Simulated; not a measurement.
# Cu3SmB2, PBE with spin-orbit coupling: a self-consistent calculation at fixed positions

Program: an electronic-structure code (development build), plane waves with its own PAW datasets. The cell is a known structure type with other elements put in, at an estimated volume. It was generated, and needn't be a real material.

## Input

Lengths are in Å, energies in eV and positions fractional. Keys for the starting density, mixing and convergence are left out.

```yaml
crystal:
  lattice:
    - [2.6490328, 4.58825657, 0.0]
    - [-2.6490328, 4.58825657, 0.0]
    - [0.0, 0.0, 3.1617327]
  atoms:
    - { symbol: Cu, position: [0.5, 0.5, 0.5], spin: 1, spin_axis: [0.0, 0.0, 1.0] }
    - { symbol: Cu, position: [0.5, 0.0, 0.5], spin: 1, spin_axis: [0.0, 0.0, 1.0] }
    - { symbol: Cu, position: [0.0, 0.5, 0.5], spin: 1, spin_axis: [0.0, 0.0, 1.0] }
    - { symbol: Sm, position: [0.0, 0.0, 0.0], spin: 5, spin_axis: [0.0, 0.0, 1.0] }
    - { symbol: B, position: [0.3333, 0.3334, 0.0] }
    - { symbol: B, position: [0.6666, 0.6667, 0.0] }
kpoints:
  mp_grid: { grid: [4, 4, 6], shift: [0.0, 0.0, 0.5] }
magnetization:
  noncollinear: true
  spin_orbit: true
scf:
  occupations: { method: fermi_dirac }
hamiltonian:
  pseudopotentials: { kind: paw_fr }
  xc: pbe
basis:
  ecutwfc: 420
```

## Result

- Free energy: -28440.7913 eV per cell, -4740.1319 eV per atom (its zero depends on the PAW datasets)
- Energy extrapolated to zero smearing: -28440.6415 eV per cell
- Valence electrons: 79
- k-points at the start of the run: 30
- Spin: spinor wavefunctions
- Total spin moment of the cell: about (0.0, 0.0, 5.9) μB

Electrons near each atom are the smooth valence density's integral over a sphere (radii in Å: Cu 1.40, Sm 1.40, B 1.15). The spheres may overlap, only waves up to 11 Å⁻¹ are summed, and the values aren't ionic charges. The spin moments are the program's own, under a smooth weight round each atom that overlaps its neighbours', so an atom can show some of a neighbour's spin and they needn't add up to the total.

| Atom | Electrons | Spin moment (x, y, z), μB |
|---|---|---|
| Cu 1 | 18.92 | 0.00, 0.00, 0.04 |
| Cu 2 | 18.92 | 0.00, 0.00, 0.04 |
| Cu 3 | 18.92 | 0.00, 0.00, 0.04 |
| Sm 4 | 13.99 | 0.00, 0.00, 5.21 |
| B 5 | 2.68 | 0.00, 0.00, 0.01 |
| B 6 | 2.68 | 0.00, 0.00, 0.01 |

Long-wave Fourier components of the smooth valence density, as its integral over the cell times exp(-iG·r), in electrons:

| h k l | d, Å | Re | Im |
|---|---|---|---|
| 0 1 0 | 4.588 | -7.00 | 0.00 |
| 1 0 0 | 4.588 | -7.00 | 0.00 |
| 1 1 0 | 4.588 | -6.99 | 0.00 |
| 0 0 1 | 3.162 | -32.5 | 0.00 |
| 1 -1 0 | 2.649 | -3.98 | 0.00 |
| 1 2 0 | 2.649 | -3.98 | 0.00 |
| 2 1 0 | 2.649 | -3.98 | 0.00 |
| 0 1 1 | 2.603 | 20.0 | 0.00 |
| 0 1 -1 | 2.603 | 20.0 | 0.00 |
| 1 0 1 | 2.603 | 20.0 | 0.00 |
| 1 0 -1 | 2.603 | 20.0 | 0.00 |
| 1 1 1 | 2.603 | 20.0 | 0.00 |
| 1 1 -1 | 2.603 | 20.0 | 0.00 |
| 0 2 0 | 2.294 | 43.1 | 0.00 |

This state isn't known to be the ground state. An open f shell has many self-consistent states, and a run often ends in a higher one.
